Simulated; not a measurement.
# Sc2SrRu2, r2SCAN: a self-consistent calculation at fixed positions

Program: an electronic-structure code (development build), plane waves with its own PAW datasets. The cell is a known structure type with other elements put in, at an estimated volume. It was generated, and needn't be a real material.

## Input

Lengths are in Å, energies in eV and positions fractional. Keys for the starting density, mixing and convergence are left out.

```yaml
crystal:
  lattice:
    - [0.0, 4.133028, 0.0]
    - [4.133028, 0.0, 0.0]
    - [2.066514, 2.066514, -5.705588]
  atoms:
    - { symbol: Sc, position: [0.375, 0.375, 0.25] }
    - { symbol: Sc, position: [0.625, 0.625, 0.75] }
    - { symbol: Sr, position: [0.0, 0.0, 0.0] }
    - { symbol: Ru, position: [0.75, 0.25, 0.5] }
    - { symbol: Ru, position: [0.25, 0.75, 0.5] }
kpoints:
  mp_grid: { grid: [5, 5, 3], shift: [0.0, 0.0, 0.5] }
magnetization:
  spin_polarized: false
scf:
  occupations: { method: methfessel_paxton, width: 0.1937 }
  lower_state_search: "off"
hamiltonian:
  pseudopotentials: { kind: paw }
  xc: r2scan
basis:
  ecutwfc: 500
```

## Result

- Free energy: -19616.2855 eV per cell, -3923.2571 eV per atom (its zero depends on the PAW datasets)
- Energy extrapolated to zero smearing: -19616.2863 eV per cell
- Valence electrons: 64
- k-points at the start of the run: 24
- Spin: not polarised

Electrons near each atom are the smooth valence density's integral over a sphere (radii in Å: Sc 1.40, Sr 1.40, Ru 1.40). The spheres may overlap, only waves up to 11 Å⁻¹ are summed, and the values aren't ionic charges.

| Atom | Electrons |
|---|---|
| Sc 1 | 10.13 |
| Sc 2 | 10.13 |
| Sr 3 | 8.18 |
| Ru 4 | 15.38 |
| Ru 5 | 15.38 |

Long-wave Fourier components of the smooth valence density, as its integral over the cell times exp(-iG·r), in electrons:

| h k l | d, Å | Re | Im |
|---|---|---|---|
| 0 0 1 | 5.706 | -20.1 | 0.00 |
| 0 1 0 | 3.886 | -4.79 | 0.00 |
| 0 1 1 | 3.886 | -4.79 | 0.00 |
| 1 0 0 | 3.886 | -4.79 | 0.00 |
| 1 0 1 | 3.886 | -4.79 | 0.00 |
| 1 1 1 | 2.922 | -2.14 | 0.00 |
| 1 -1 0 | 2.922 | -2.14 | 0.00 |
| 0 0 2 | 2.853 | 10.5 | 0.00 |
| 0 1 2 | 2.799 | 12.8 | 0.00 |
| 0 1 -1 | 2.799 | 12.8 | 0.00 |
| 1 0 2 | 2.799 | 12.8 | 0.00 |
| 1 0 -1 | 2.799 | 12.8 | 0.00 |
| 1 1 0 | 2.601 | 20.5 | 0.00 |
| 1 1 2 | 2.601 | 20.5 | 0.00 |

This state isn't known to be the ground state.
